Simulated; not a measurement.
# Te4Sb2Ag2, r2SCAN: a self-consistent calculation at fixed positions

Program: an electronic-structure code (development build), plane waves with its own PAW datasets. The cell is a known structure type with other elements put in, at an estimated volume, with no exact symmetry. It was generated, and needn't be a real material.

## Input

Lengths are in Å, energies in eV and positions fractional. Keys for the starting density, mixing and convergence are left out.

```yaml
crystal:
  lattice:
    - [4.39285972, -0.04432047, -6.10851802]
    - [0.00101835, 4.38444322, 0.03205898]
    - [4.42550939, 0.04635718, 6.13160503]
  atoms:
    - { symbol: Te, position: [0.001412, 0.996377, 0.007396] }
    - { symbol: Te, position: [0.503202, 0.996588, 0.498767] }
    - { symbol: Te, position: [0.998262, 0.504144, 0.496102] }
    - { symbol: Te, position: [0.49845, 0.502308, 0.002717] }
    - { symbol: Sb, position: [0.245756, 0.008641, 0.751024] }
    - { symbol: Sb, position: [0.754881, 0.991109, 0.255856] }
    - { symbol: Ag, position: [0.247023, 0.500065, 0.251027] }
    - { symbol: Ag, position: [0.753657, 0.490453, 0.754478] }
kpoints:
  mp_grid: { grid: [3, 4, 3], shift: [0.5, 0.5, 0.0] }
magnetization:
  spin_polarized: false
scf:
  occupations: { method: fermi_dirac, width: 0.0164 }
  lower_state_search: "off"
hamiltonian:
  pseudopotentials: { kind: paw }
  xc: r2scan
basis:
  ecutwfc: 500
```

## Result

- Free energy: -56185.6369 eV per cell, -7023.2046 eV per atom (its zero depends on the PAW datasets)
- Energy extrapolated to zero smearing: -56185.6341 eV per cell
- Valence electrons: 132
- k-points at the start of the run: 18
- Spin: not polarised

Electrons near each atom are the smooth valence density's integral over a sphere (radii in Å: Te 1.40, Sb 1.40, Ag 1.40). The spheres may overlap, only waves up to 11 Å⁻¹ are summed, and the values aren't ionic charges.

| Atom | Electrons |
|---|---|
| Te 1 | 14.04 |
| Te 2 | 14.03 |
| Te 3 | 14.06 |
| Te 4 | 14.04 |
| Sb 5 | 12.89 |
| Sb 6 | 12.92 |
| Ag 7 | 17.89 |
| Ag 8 | 17.87 |

Long-wave Fourier components of the smooth valence density, as the integral over the cell of the density times exp(-iG·r), in electrons:

| h k l | d, Å | Re | Im |
|---|---|---|---|
| 0 0 1 | 7.173 | -0.03 | -1.37 |
| 1 0 0 | 7.137 | 1.47 | 0.17 |
| 1 0 -1 | 6.120 | 8.61 | -0.03 |
| 1 0 1 | 4.409 | -8.43 | -1.09 |
| 0 1 0 | 4.384 | -8.48 | 0.12 |
| 0 1 1 | 3.756 | 1.38 | -0.27 |
| 1 -1 0 | 3.749 | 0.24 | 0.02 |
| 0 1 -1 | 3.726 | -2.65 | -0.06 |
| 1 1 0 | 3.722 | -0.27 | 0.27 |
| 1 0 -2 | 3.710 | 0.03 | 0.42 |
| 2 0 -1 | 3.695 | 0.03 | 1.27 |
| 1 -1 -1 | 3.589 | -5.20 | 0.24 |
| 0 0 2 | 3.586 | -5.26 | 1.17 |
| 2 0 0 | 3.568 | -5.21 | 0.01 |

This state isn't known to be the ground state.
